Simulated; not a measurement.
# Ta2TmSmAu2, PBE: a self-consistent calculation at fixed positions

Program: an electronic-structure code (development build), plane waves with its own PAW datasets. The cell is a crystal's, with a point defect. It was generated, and needn't be a real material.

## Input

Lengths are in Å, energies in eV and positions fractional. Keys for the starting density, mixing and convergence are left out.

```yaml
crystal:
  lattice:
    - [4.46333, 0.01462, 0.033959]
    - [-2.219004, 3.841378, -0.018543]
    - [0.055186, -0.002933, 7.21276]
  atoms:
    - { symbol: Ta, position: [0.385434, 0.705076, 0.291629] }
    - { symbol: Ta, position: [0.637243, 0.316581, 0.787019] }
    - { symbol: Tm, position: [0.995691, 0.983653, 0.033939] }
    - { symbol: Sm, position: [0.006075, 0.980053, 0.512965] }
    - { symbol: Au, position: [0.357039, 0.694304, 0.698154] }
    - { symbol: Au, position: [0.67419, 0.360862, 0.18284] }
kpoints:
  mp_grid: { grid: [5, 5, 3], shift: [0.5, 0.0, 0.0] }
magnetization:
  spin_polarized: false
scf:
  occupations: { method: fermi_dirac }
  lower_state_search: "off"
hamiltonian:
  pseudopotentials: { kind: paw }
  xc: pbe
basis:
  ecutwfc: 420
```

## Result

- Free energy: -67312.5189 eV per cell, -11218.7531 eV per atom (its zero depends on the PAW datasets)
- Energy extrapolated to zero smearing: -67311.9916 eV per cell
- Valence electrons: 103
- k-points at the start of the run: 38
- Spin: not polarised

Electrons near each atom are the smooth valence density's integral over a sphere (radii in Å: Ta 1.40, Tm 1.40, Sm 1.40, Au 1.40). The spheres may overlap, only waves up to 11 Å⁻¹ are summed, and the values aren't ionic charges.

| Atom | Electrons |
|---|---|
| Ta 1 | 11.28 |
| Ta 2 | 11.26 |
| Tm 3 | 21.15 |
| Sm 4 | 13.96 |
| Au 5 | 18.23 |
| Au 6 | 18.23 |

Long-wave Fourier components of the smooth valence density, as its integral over the cell times exp(-iG·r), in electrons:

| h k l | d, Å | Re | Im |
|---|---|---|---|
| 0 0 1 | 7.212 | 7.89 | -2.66 |
| 1 0 0 | 3.872 | 1.67 | 2.43 |
| 1 -1 0 | 3.850 | 8.57 | -4.04 |
| 0 1 0 | 3.849 | 8.94 | 6.02 |
| 0 0 2 | 3.606 | -7.67 | -19.6 |
| 1 0 1 | 3.430 | 17.3 | 7.03 |
| 1 -1 1 | 3.416 | -1.25 | -16.1 |
| 0 1 -1 | 3.397 | 11.3 | -10.5 |
| 0 1 1 | 3.394 | -1.99 | -11.2 |
| 1 0 -1 | 3.393 | -2.64 | 15.6 |
| 1 -1 -1 | 3.377 | 15.4 | -6.64 |
| 1 0 2 | 2.656 | 37.9 | -3.75 |
| 1 -1 2 | 2.650 | 28.9 | -6.06 |
| 0 1 -2 | 2.633 | 30.5 | 1.70 |

This state isn't known to be the ground state.
